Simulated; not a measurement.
# YGe2Rh2, a composed functional: a self-consistent calculation at fixed positions

Program: an electronic-structure code (development build), plane waves with its own PAW datasets. The cell matches entry 1538025 of the Crystallography Open Database, at 1.044 times its volume per atom.

## Input

Lengths are in Å, energies in eV and positions fractional. Keys for the starting density, mixing and convergence are left out.

```yaml
crystal:
  lattice:
    - [0.0, 4.162773, 0.0]
    - [4.162773, 0.0, 0.0]
    - [2.081387, 2.081387, -5.177849]
  atoms:
    - { symbol: "Y", position: [0.0, 0.0, 0.0] }
    - { symbol: Ge, position: [0.378, 0.378, 0.244] }
    - { symbol: Ge, position: [0.622, 0.622, 0.756] }
    - { symbol: Rh, position: [0.75, 0.25, 0.5] }
    - { symbol: Rh, position: [0.25, 0.75, 0.5] }
kpoints:
  mp_grid: { grid: [3, 3, 2], shift: [0, 0, 0] }
magnetization:
  spin_polarized: false
scf:
  occupations: { method: fermi_dirac }
hamiltonian:
  pseudopotentials: { kind: paw }
  xc:
    exchange: hjs_pbesol
    correlation: pbesol
    exx: { coeff: 0.225, omega: 0.262 }
basis:
  ecutwfc: 420
```

## Result

The hybrid ran on the mesh above. Its free energy and density were then corrected to a 5×5×4 mesh, by adding the change that a PBEsol run showed between the two meshes.

- Free energy: -25058.0040 eV per cell, -5011.6008 eV per atom (its zero depends on the PAW datasets)
- Valence electrons: 73
- k-points at the start of the run: 8
- Spin: not polarised

Electrons near each atom are the smooth valence density's integral over a sphere (radii in Å: Y 1.40, Ge 1.40, Rh 1.40). The spheres may overlap, only waves up to 11 Å⁻¹ are summed, and the values aren't ionic charges.

| Atom | Electrons |
|---|---|
| Y 1 | 8.78 |
| Ge 2 | 13.37 |
| Ge 3 | 13.37 |
| Rh 4 | 16.50 |
| Rh 5 | 16.50 |

Long-wave Fourier components of the smooth valence density, as its integral over the cell times exp(-iG·r), in electrons:

| h k l | d, Å | Re | Im |
|---|---|---|---|
| 0 0 1 | 5.178 | -19.9 | 0.00 |
| 0 1 0 | 3.862 | -9.11 | 0.00 |
| 0 1 1 | 3.862 | -9.11 | 0.00 |
| 1 0 0 | 3.862 | -9.11 | 0.00 |
| 1 0 1 | 3.862 | -9.11 | 0.00 |
| 1 1 1 | 2.943 | 2.99 | 0.00 |
| 1 -1 0 | 2.943 | 2.99 | 0.00 |
| 0 1 2 | 2.657 | 16.4 | 0.00 |
| 0 1 -1 | 2.657 | 16.4 | 0.00 |
| 1 0 2 | 2.657 | 16.4 | 0.00 |
| 1 0 -1 | 2.657 | 16.4 | 0.00 |
| 0 0 2 | 2.589 | 5.10 | 0.00 |
| 1 1 0 | 2.559 | 23.2 | 0.00 |
| 1 1 2 | 2.559 | 23.2 | 0.00 |

This state isn't known to be the ground state.
